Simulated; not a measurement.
# O6Cr2, a composed functional: a self-consistent calculation at fixed positions

Program: an electronic-structure code (development build), plane waves with its own PAW datasets. The cell is strained, with displaced atoms. It was generated, and needn't be a real material.

## Input

Lengths are in Å, energies in eV and positions fractional. Keys for the starting density, mixing and convergence are left out.

```yaml
crystal:
  lattice:
    - [2.37565203, 4.23965992, -0.02917098]
    - [2.38597029, -4.24543462, -0.02881279]
    - [0.06953451, 0.0002404, -5.74376194]
  atoms:
    - { symbol: O, position: [0.13128911, 0.44683762, 0.75274112] }
    - { symbol: O, position: [0.45486675, 0.1345725, 0.24721635] }
    - { symbol: Cr, position: [0.90280712, 0.09714566, 0.74661859] }
    - { symbol: Cr, position: [0.0992494, 0.90234097, 0.24912153] }
    - { symbol: O, position: [0.88136072, 0.88002897, 0.99850221] }
    - { symbol: O, position: [0.89042248, 0.89168616, 0.49992048] }
    - { symbol: O, position: [0.65550053, 0.20331282, 0.74680561] }
    - { symbol: O, position: [0.20823353, 0.6620291, 0.25346813] }
kpoints:
  mp_grid: { grid: [3, 3, 2], shift: [0, 0, 0] }
magnetization:
  spin_polarized: false
scf:
  occupations: { method: fermi_dirac }
hamiltonian:
  pseudopotentials: { kind: paw }
  xc:
    exchange: pbe
    correlation: pbe
    exx: { coeff: 0.287, omega: 0.32 }
basis:
  ecutwfc: 420
```

## Result

The hybrid ran on the mesh above. Its free energy and density were then corrected to a 4×4×3 mesh, by adding the change that a PBE run showed between the two meshes.

- Free energy: -10147.0619 eV per cell, -1268.3827 eV per atom (its zero depends on the PAW datasets)
- Valence electrons: 64
- k-points at the start of the run: 10
- Spin: not polarised

Electrons near each atom are the smooth valence density's integral over a sphere (radii in Å: O 0.95, Cr 1.40). The spheres may overlap, only waves up to 11 Å⁻¹ are summed, and the values aren't ionic charges.

| Atom | Electrons |
|---|---|
| O 1 | 5.89 |
| O 2 | 5.85 |
| Cr 3 | 17.40 |
| Cr 4 | 17.31 |
| O 5 | 5.79 |
| O 6 | 5.83 |
| O 7 | 5.78 |
| O 8 | 5.81 |

Long-wave Fourier components of the smooth valence density, as its integral over the cell times exp(-iG·r), in electrons:

| h k l | d, Å | Re | Im |
|---|---|---|---|
| 0 0 1 | 5.742 | -0.22 | 0.06 |
| 1 -1 0 | 4.242 | 3.50 | -0.06 |
| 0 1 0 | 4.156 | 22.7 | 0.77 |
| 1 0 0 | 4.147 | 22.3 | 0.82 |
| 1 -1 1 | 3.413 | -24.3 | 0.00 |
| 1 -1 -1 | 3.412 | 24.4 | -0.65 |
| 0 1 1 | 3.401 | 17.5 | -3.39 |
| 1 0 1 | 3.397 | -18.0 | 3.99 |
| 0 1 -1 | 3.333 | -18.0 | 4.00 |
| 1 0 -1 | 3.329 | 17.2 | -3.95 |
| 0 0 2 | 2.871 | -26.1 | -0.37 |
| 1 -2 0 | 2.434 | 5.89 | -13.3 |
| 2 -1 0 | 2.429 | 6.34 | 13.5 |
| 0 1 2 | 2.386 | -5.61 | 8.69 |

This state isn't known to be the ground state.
